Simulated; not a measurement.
# Bi2O4Cl2Sr2, PBE0: a self-consistent calculation at fixed positions

Program: an electronic-structure code (development build), plane waves with its own PAW datasets. The cell is a known structure type with other elements put in, at an estimated volume. It was generated, and needn't be a real material.

## Input

Lengths are in Å, energies in eV and positions fractional. Keys for the starting density, mixing and convergence are left out.

```yaml
crystal:
  lattice:
    - [5.6357, 0.0, 0.0]
    - [2.81785, -6.265657, 0.0]
    - [0.0, 0.0, -5.516881]
  atoms:
    - { symbol: Bi, position: [0.0796, 0.8408, 0.75] }
    - { symbol: Bi, position: [0.9204, 0.1592, 0.25] }
    - { symbol: O, position: [0.247, 0.0, 0.0] }
    - { symbol: O, position: [0.753, 0.0, 0.5] }
    - { symbol: O, position: [0.753, 0.0, 0.0] }
    - { symbol: O, position: [0.247, 0.0, 0.5] }
    - { symbol: Cl, position: [0.7456, 0.5088, 0.75] }
    - { symbol: Cl, position: [0.2544, 0.4912, 0.25] }
    - { symbol: Sr, position: [0.3943, 0.2114, 0.75] }
    - { symbol: Sr, position: [0.6057, 0.7886, 0.25] }
kpoints:
  mp_grid: { grid: [3, 2, 2], shift: [0, 0, 0] }
magnetization:
  spin_polarized: false
scf:
  occupations: { method: fermi_dirac }
hamiltonian:
  pseudopotentials: { kind: paw }
  xc: pbe0
basis:
  ecutwfc: 420
```

## Result

The hybrid ran on the mesh above. Its free energy and density were then corrected to a 4×3×3 mesh, by adding the change that a PBE run showed between the two meshes.

- Free energy: -36327.4091 eV per cell, -3632.7409 eV per atom (its zero depends on the PAW datasets)
- Valence electrons: 88
- k-points at the start of the run: 8
- Spin: not polarised

Electrons near each atom are the smooth valence density's integral over a sphere (radii in Å: Bi 1.40, O 0.95, Cl 1.28, Sr 1.40). The spheres may overlap, only waves up to 11 Å⁻¹ are summed, and the values aren't ionic charges.

| Atom | Electrons |
|---|---|
| Bi 1 | 12.80 |
| Bi 2 | 12.80 |
| O 3 | 5.75 |
| O 4 | 5.75 |
| O 5 | 5.75 |
| O 6 | 5.75 |
| Cl 7 | 6.23 |
| Cl 8 | 6.23 |
| Sr 9 | 8.14 |
| Sr 10 | 8.14 |

Long-wave Fourier components of the smooth valence density, as its integral over the cell times exp(-iG·r), in electrons:

| h k l | d, Å | Re | Im |
|---|---|---|---|
| 0 1 0 | 6.266 | 28.2 | 0.00 |
| 1 0 0 | 5.140 | 8.78 | 0.00 |
| 1 1 0 | 5.140 | 8.78 | 0.00 |
| 0 1 1 | 4.141 | -5.51 | 0.00 |
| 0 1 -1 | 4.141 | 5.51 | 0.00 |
| 1 0 1 | 3.761 | 7.22 | 0.00 |
| 1 0 -1 | 3.761 | -7.22 | 0.00 |
| 1 1 1 | 3.761 | -7.22 | 0.00 |
| 1 1 -1 | 3.761 | 7.22 | 0.00 |
| 1 2 0 | 3.356 | 6.31 | 0.00 |
| 1 -1 0 | 3.356 | 6.31 | 0.00 |
| 0 2 0 | 3.133 | 10.6 | 0.00 |
| 1 2 1 | 2.867 | -29.7 | 0.00 |
| 1 2 -1 | 2.867 | 29.7 | 0.00 |

This state isn't known to be the ground state.
